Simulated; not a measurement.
# GdS, a composed functional: a self-consistent calculation at fixed positions

Program: an electronic-structure code (development build), plane waves with its own PAW datasets. The cell is a known structure type with other elements put in, at an estimated volume. It was generated, and needn't be a real material.

## Input

Lengths are in Å, energies in eV and positions fractional. Keys for the starting density, mixing and convergence are left out.

```yaml
crystal:
  lattice:
    - [0.0, 2.978486, 2.978486]
    - [2.978486, 0.0, 2.978486]
    - [2.978486, 2.978486, 0.0]
  atoms:
    - { symbol: Gd, position: [0.5, 0.5, 0.5] }
    - { symbol: S, position: [0.0, 0.0, 0.0] }
kpoints:
  mp_grid: { grid: [5, 5, 5], shift: [0.0, 0.0, 0.0] }
magnetization:
  spin_polarized: false
scf:
  occupations: { method: cold, width: 0.0189 }
hamiltonian:
  pseudopotentials: { kind: paw }
  xc: { exchange: r2scan, correlation: pbe }
basis:
  ecutwfc: 500
```

## Result

- Free energy: -10248.0419 eV per cell, -5124.0209 eV per atom (its zero depends on the PAW datasets)
- Energy extrapolated to zero smearing: -10248.0419 eV per cell
- Valence electrons: 24
- k-points at the start of the run: 63 (the crystal's symmetry wasn't imposed)
- Spin: not polarised

Electrons near each atom are the smooth valence density's integral over a sphere (radii in Å: Gd 1.40, S 1.32). The spheres may overlap, only waves up to 11 Å⁻¹ are summed, and the values aren't ionic charges.

| Atom | Electrons |
|---|---|
| Gd 1 | 15.80 |
| S 2 | 5.39 |

Long-wave Fourier components of the smooth valence density, as its integral over the cell times exp(-iG·r), in electrons:

| h k l | d, Å | Re | Im |
|---|---|---|---|
| 0 0 1 | 3.439 | -8.43 | 0.00 |
| 0 1 0 | 3.439 | -8.43 | 0.00 |
| 1 0 0 | 3.439 | -8.43 | 0.00 |
| 1 1 1 | 3.439 | -8.43 | 0.00 |
| 0 1 1 | 2.978 | 13.2 | 0.00 |
| 1 0 1 | 2.978 | 13.2 | 0.00 |
| 1 1 0 | 2.978 | 13.2 | 0.00 |
| 0 1 -1 | 2.106 | 8.21 | 0.00 |
| 1 0 -1 | 2.106 | 8.21 | 0.00 |
| 1 1 2 | 2.106 | 8.21 | 0.00 |
| 1 2 1 | 2.106 | 8.21 | 0.00 |
| 1 -1 0 | 2.106 | 8.21 | 0.00 |
| 2 1 1 | 2.106 | 8.21 | 0.00 |
| 1 1 -1 | 1.796 | -5.27 | 0.00 |

This state isn't known to be the ground state.
